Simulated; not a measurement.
# Ba2O6DyOs, LDA: a self-consistent calculation at fixed positions

Program: an electronic-structure code (development build), plane waves with its own PAW datasets. The cell is a known structure type with other elements put in, then strained and with its atoms displaced. It was generated, and needn't be a real material.

## Input

Lengths are in Å, energies in eV and positions fractional. Keys for the starting density, mixing and convergence are left out.

```yaml
crystal:
  lattice:
    - [0.01765, 4.170237, 4.167586]
    - [4.217247, 0.008634, 4.176603]
    - [4.187056, 4.149062, 0.038825]
  atoms:
    - { symbol: Ba, position: [0.254566, 0.261654, 0.231548] }
    - { symbol: Ba, position: [0.749666, 0.753006, 0.735966] }
    - { symbol: O, position: [0.768496, 0.248912, 0.20994] }
    - { symbol: O, position: [0.211382, 0.778598, 0.229878] }
    - { symbol: O, position: [0.23166, 0.774707, 0.762533] }
    - { symbol: O, position: [0.772599, 0.22569, 0.781522] }
    - { symbol: O, position: [0.222145, 0.214217, 0.790237] }
    - { symbol: O, position: [0.778191, 0.765831, 0.233216] }
    - { symbol: Dy, position: [0.491238, 0.492243, 0.500302] }
    - { symbol: Os, position: [0.005694, 0.986203, 0.001081] }
kpoints:
  mp_grid: { grid: [4, 4, 4], shift: [0.5, 0.5, 0.5] }
magnetization:
  spin_polarized: false
scf:
  occupations: { method: fermi_dirac }
  lower_state_search: "off"
hamiltonian:
  pseudopotentials: { kind: paw }
  xc: lda
basis:
  ecutwfc: 420
```

## Result

- Free energy: -36406.2025 eV per cell, -3640.6202 eV per atom (its zero depends on the PAW datasets)
- Energy extrapolated to zero smearing: -36405.8239 eV per cell
- Valence electrons: 92
- k-points at the start of the run: 32
- Spin: not polarised

Electrons near each atom are the smooth valence density's integral over a sphere (radii in Å: Ba 1.40, O 0.95, Dy 1.40, Os 1.40). The spheres may overlap, only waves up to 11 Å⁻¹ are summed, and the values aren't ionic charges.

| Atom | Electrons |
|---|---|
| Ba 1 | 7.36 |
| Ba 2 | 7.36 |
| O 3 | 5.67 |
| O 4 | 5.77 |
| O 5 | 5.71 |
| O 6 | 5.71 |
| O 7 | 5.74 |
| O 8 | 5.72 |
| Dy 9 | 18.13 |
| Os 10 | 16.43 |

Long-wave Fourier components of the smooth valence density, as its integral over the cell times exp(-iG·r), in electrons:

| h k l | d, Å | Re | Im |
|---|---|---|---|
| 1 1 1 | 4.837 | 1.70 | -1.09 |
| 0 1 0 | 4.823 | 0.14 | 0.26 |
| 1 0 0 | 4.810 | 1.14 | -1.17 |
| 0 0 1 | 4.777 | 1.72 | -0.09 |
| 0 1 1 | 4.193 | 26.5 | 0.25 |
| 1 0 1 | 4.155 | 26.8 | -0.66 |
| 1 1 0 | 4.152 | 26.7 | 1.81 |
| 1 2 1 | 2.968 | 19.5 | 3.03 |
| 1 -1 0 | 2.956 | 19.7 | -2.52 |
| 2 1 1 | 2.948 | 19.9 | 2.03 |
| 1 1 2 | 2.947 | 19.7 | 1.23 |
| 1 0 -1 | 2.934 | 19.6 | 0.61 |
| 0 1 -1 | 2.927 | 19.5 | -2.27 |
| 0 2 1 | 2.533 | -3.67 | 0.32 |

This state isn't known to be the ground state.
